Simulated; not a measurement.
# Gd6CdPt, r2SCAN: a self-consistent calculation at fixed positions

Program: an electronic-structure code (development build), plane waves with its own PAW datasets. The cell is a known structure type with other elements put in, at an estimated volume. It was generated, and needn't be a real material.

## Input

Lengths are in Å, energies in eV and positions fractional. Keys for the starting density, mixing and convergence are left out.

```yaml
crystal:
  lattice:
    - [6.47675629, 0.0, 0.0]
    - [-3.23837815, 5.60903599, 0.0]
    - [-3.23837815, 1.86967833, 6.11552425]
  atoms:
    - { symbol: Gd, position: [0.25, 0.083, 0.751] }
    - { symbol: Gd, position: [0.917, 0.416, 0.751] }
    - { symbol: Gd, position: [0.584, 0.75, 0.751] }
    - { symbol: Gd, position: [0.75, 0.917, 0.249] }
    - { symbol: Gd, position: [0.083, 0.584, 0.249] }
    - { symbol: Gd, position: [0.416, 0.25, 0.249] }
    - { symbol: Cd, position: [0.5, 0.5, 0.5] }
    - { symbol: Pt, position: [0.0, 0.0, 0.0] }
kpoints:
  mp_grid: { grid: [4, 4, 3], shift: [0.0, 0.0, 0.0] }
magnetization:
  spin_polarized: false
scf:
  occupations: { method: fermi_dirac }
  lower_state_search: standard
hamiltonian:
  pseudopotentials: { kind: paw }
  xc: r2scan
basis:
  ecutwfc: 500
```

## Result

- Free energy: -76833.0499 eV per cell, -9604.1312 eV per atom (its zero depends on the PAW datasets)
- Energy extrapolated to zero smearing: -76832.7764 eV per cell
- Valence electrons: 146
- k-points at the start of the run: 26
- Spin: not polarised

Electrons near each atom are the smooth valence density's integral over a sphere (radii in Å: Gd 1.40, Cd 1.40, Pt 1.40). The spheres may overlap, only waves up to 11 Å⁻¹ are summed, and the values aren't ionic charges.

| Atom | Electrons |
|---|---|
| Gd 1 | 16.01 |
| Gd 2 | 16.01 |
| Gd 3 | 16.01 |
| Gd 4 | 16.01 |
| Gd 5 | 16.01 |
| Gd 6 | 16.01 |
| Cd 7 | 19.46 |
| Pt 8 | 17.49 |

Long-wave Fourier components of the smooth valence density, as its integral over the cell times exp(-iG·r), in electrons:

| h k l | d, Å | Re | Im |
|---|---|---|---|
| 0 0 1 | 6.115 | -1.55 | 0.00 |
| 0 1 0 | 5.364 | -2.06 | 0.00 |
| 1 -1 -1 | 5.364 | -2.06 | 0.00 |
| 1 0 0 | 5.364 | -2.06 | 0.00 |
| 0 1 1 | 4.785 | 31.7 | 0.00 |
| 1 -1 0 | 4.785 | 31.7 | 0.00 |
| 1 0 -1 | 4.785 | 31.7 | 0.00 |
| 0 1 -1 | 3.551 | 27.3 | 0.00 |
| 1 0 1 | 3.551 | 27.3 | 0.00 |
| 1 -1 -2 | 3.551 | 27.3 | 0.00 |
| 1 1 0 | 3.238 | -7.63 | 0.00 |
| 1 -2 -1 | 3.238 | -7.63 | 0.00 |
| 2 -1 -1 | 3.238 | -7.63 | 0.00 |
| 0 1 2 | 3.071 | -2.57 | 0.00 |

This state isn't known to be the ground state.
